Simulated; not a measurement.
# As3Sc3Ir2O4, PBE: a self-consistent calculation at fixed positions

Program: an electronic-structure code (development build), plane waves with its own PAW datasets. The cell is a stack of two films. It was generated, and needn't be a real material.

## Input

Lengths are in Å, energies in eV and positions fractional. Keys for the starting density, mixing and convergence are left out.

```yaml
crystal:
  lattice:
    - [3.435389, 0.048996, -0.141702]
    - [-0.89194, 3.791604, -0.058721]
    - [-0.581163, -0.358297, 14.073288]
  atoms:
    - { symbol: As, position: [0.354507, 0.670592, 0.055514] }
    - { symbol: As, position: [0.759496, 0.395655, 0.262122] }
    - { symbol: As, position: [0.023448, 0.997731, 0.471555] }
    - { symbol: Sc, position: [0.97248, 0.034358, 0.156975] }
    - { symbol: Sc, position: [0.376182, 0.671896, 0.358932] }
    - { symbol: Sc, position: [0.631338, 0.306003, 0.566595] }
    - { symbol: Ir, position: [0.595661, 0.63763, 0.723364] }
    - { symbol: Ir, position: [0.110589, 0.177841, 0.870746] }
    - { symbol: O, position: [0.555038, 0.016929, 0.821354] }
    - { symbol: O, position: [0.114483, 0.909748, 0.667101] }
    - { symbol: O, position: [0.592445, 0.372892, 0.946278] }
    - { symbol: O, position: [0.095189, 0.482011, 0.78133] }
kpoints:
  mp_grid: { grid: [5, 5, 2], shift: [0.0, 0.5, 0.5] }
magnetization:
  spin_polarized: false
scf:
  occupations: { method: fermi_dirac }
  lower_state_search: "off"
hamiltonian:
  pseudopotentials: { kind: paw }
  xc: pbe
basis:
  ecutwfc: 420
```

## Result

- Free energy: -47108.7389 eV per cell, -3925.7282 eV per atom (its zero depends on the PAW datasets)
- Energy extrapolated to zero smearing: -47108.6005 eV per cell
- Valence electrons: 136
- k-points at the start of the run: 25
- Spin: not polarised

Electrons near each atom are the smooth valence density's integral over a sphere (radii in Å: As 1.40, Sc 1.40, Ir 1.40, O 0.95). The spheres may overlap, only waves up to 11 Å⁻¹ are summed, and the values aren't ionic charges.

| Atom | Electrons |
|---|---|
| As 1 | 13.95 |
| As 2 | 14.54 |
| As 3 | 14.41 |
| Sc 4 | 9.85 |
| Sc 5 | 9.90 |
| Sc 6 | 9.76 |
| Ir 7 | 16.25 |
| Ir 8 | 16.81 |
| O 9 | 5.80 |
| O 10 | 5.53 |
| O 11 | 5.60 |
| O 12 | 5.90 |

Long-wave Fourier components of the smooth valence density, as its integral over the cell times exp(-iG·r), in electrons:

| h k l | d, Å | Re | Im |
|---|---|---|---|
| 0 0 1 | 14.024 | 2.62 | 11.4 |
| 0 0 2 | 7.012 | -11.8 | 6.82 |
| 0 0 3 | 4.675 | -8.70 | -6.66 |
| 0 1 0 | 3.800 | -3.64 | -2.41 |
| 0 1 -1 | 3.715 | -8.26 | -5.40 |
| 0 1 1 | 3.623 | -4.80 | 0.35 |
| 0 0 4 | 3.506 | 7.23 | -4.94 |
| 0 1 -2 | 3.413 | 2.47 | -3.06 |
| 1 0 0 | 3.345 | 0.39 | -0.15 |
| 1 0 -1 | 3.323 | -9.74 | -4.29 |
| 0 1 2 | 3.274 | 26.1 | 0.23 |
| 1 0 1 | 3.188 | -0.34 | -14.5 |
| 1 0 -2 | 3.132 | -5.01 | -18.6 |
| 0 1 -3 | 3.023 | -63.8 | 25.4 |

This state isn't known to be the ground state.
